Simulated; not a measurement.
# As2Sb2Co2YB2, a composed functional: a self-consistent calculation at fixed positions

Program: an electronic-structure code (development build), plane waves with its own PAW datasets. The cell is a stack of two films. It was generated, and needn't be a real material.

## Input

Lengths are in Å, energies in eV and positions fractional. Keys for the starting density, mixing and convergence are left out.

```yaml
crystal:
  lattice:
    - [4.16787, -0.042558, 0.018344]
    - [-1.991498, 4.256043, 0.115217]
    - [0.045442, 0.278133, 9.625341]
  atoms:
    - { symbol: As, position: [0.91178, 0.785579, 0.079274] }
    - { symbol: As, position: [0.633002, 0.140198, 0.395125] }
    - { symbol: Sb, position: [0.261731, 0.46084, 0.238797] }
    - { symbol: Sb, position: [0.00776, 0.836714, 0.542482] }
    - { symbol: Co, position: [0.934913, 0.873721, 0.857288], spin: 3.0 }
    - { symbol: Co, position: [0.38463, 0.767313, 0.672137], spin: 3.0 }
    - { symbol: "Y", position: [0.229875, 0.451727, 0.938135] }
    - { symbol: B, position: [0.521257, 0.087203, 0.815907] }
    - { symbol: B, position: [0.752035, 0.53153, 0.725232] }
kpoints:
  mp_grid: { grid: [5, 4, 2], shift: [0.5, 0.0, 0.5] }
magnetization:
  spin_polarized: true
scf:
  occupations: { method: fermi_dirac }
hamiltonian:
  pseudopotentials: { kind: paw }
  xc: { exchange: r2scan, correlation: pbe }
basis:
  ecutwfc: 500
```

## Result

- Free energy: -37156.3852 eV per cell, -4128.4872 eV per atom (its zero depends on the PAW datasets)
- Energy extrapolated to zero smearing: -37156.3130 eV per cell
- Valence electrons: 111
- k-points at the start of the run: 20
- Spin: collinear
- Total spin moment of the cell: about 0.4 μB

Electrons near each atom are the smooth valence density's integral over a sphere (radii in Å: As 1.40, Sb 1.40, Co 1.39, Y 1.40, B 1.15). The spheres may overlap, only waves up to 11 Å⁻¹ are summed, and the values aren't ionic charges. The spin moments are the program's own, from other spheres that don't overlap.

| Atom | Electrons | Spin moment, μB |
|---|---|---|
| As 1 | 14.31 | 0.02 |
| As 2 | 13.91 | 0.02 |
| Sb 3 | 13.01 | -0.03 |
| Sb 4 | 13.43 | 0.00 |
| Co 5 | 17.22 | 0.91 |
| Co 6 | 17.16 | -0.59 |
| Y 7 | 9.01 | 0.00 |
| B 8 | 2.66 | -0.01 |
| B 9 | 2.81 | 0.00 |

Long-wave Fourier components of the smooth valence density, as its integral over the cell times exp(-iG·r), in electrons:

| h k l | d, Å | Re | Im |
|---|---|---|---|
| 0 0 1 | 9.613 | 1.21 | 10.6 |
| 0 0 2 | 4.806 | -1.24 | 2.59 |
| 0 1 0 | 4.230 | 9.87 | 31.2 |
| 0 1 1 | 3.958 | -33.3 | 17.8 |
| 0 1 -1 | 3.791 | 14.8 | -6.56 |
| 1 0 0 | 3.755 | 13.1 | -4.59 |
| 1 -1 0 | 3.722 | 7.20 | 0.13 |
| 1 0 1 | 3.538 | 19.4 | 3.07 |
| 1 -1 -1 | 3.493 | 20.5 | -0.63 |
| 1 0 -1 | 3.459 | 14.8 | -2.67 |
| 1 -1 1 | 3.450 | 27.5 | 2.02 |
| 0 1 2 | 3.271 | 33.9 | 11.2 |
| 0 0 3 | 3.204 | -0.80 | 3.44 |
| 0 1 -2 | 3.088 | -13.4 | -6.26 |

This state isn't known to be the ground state.
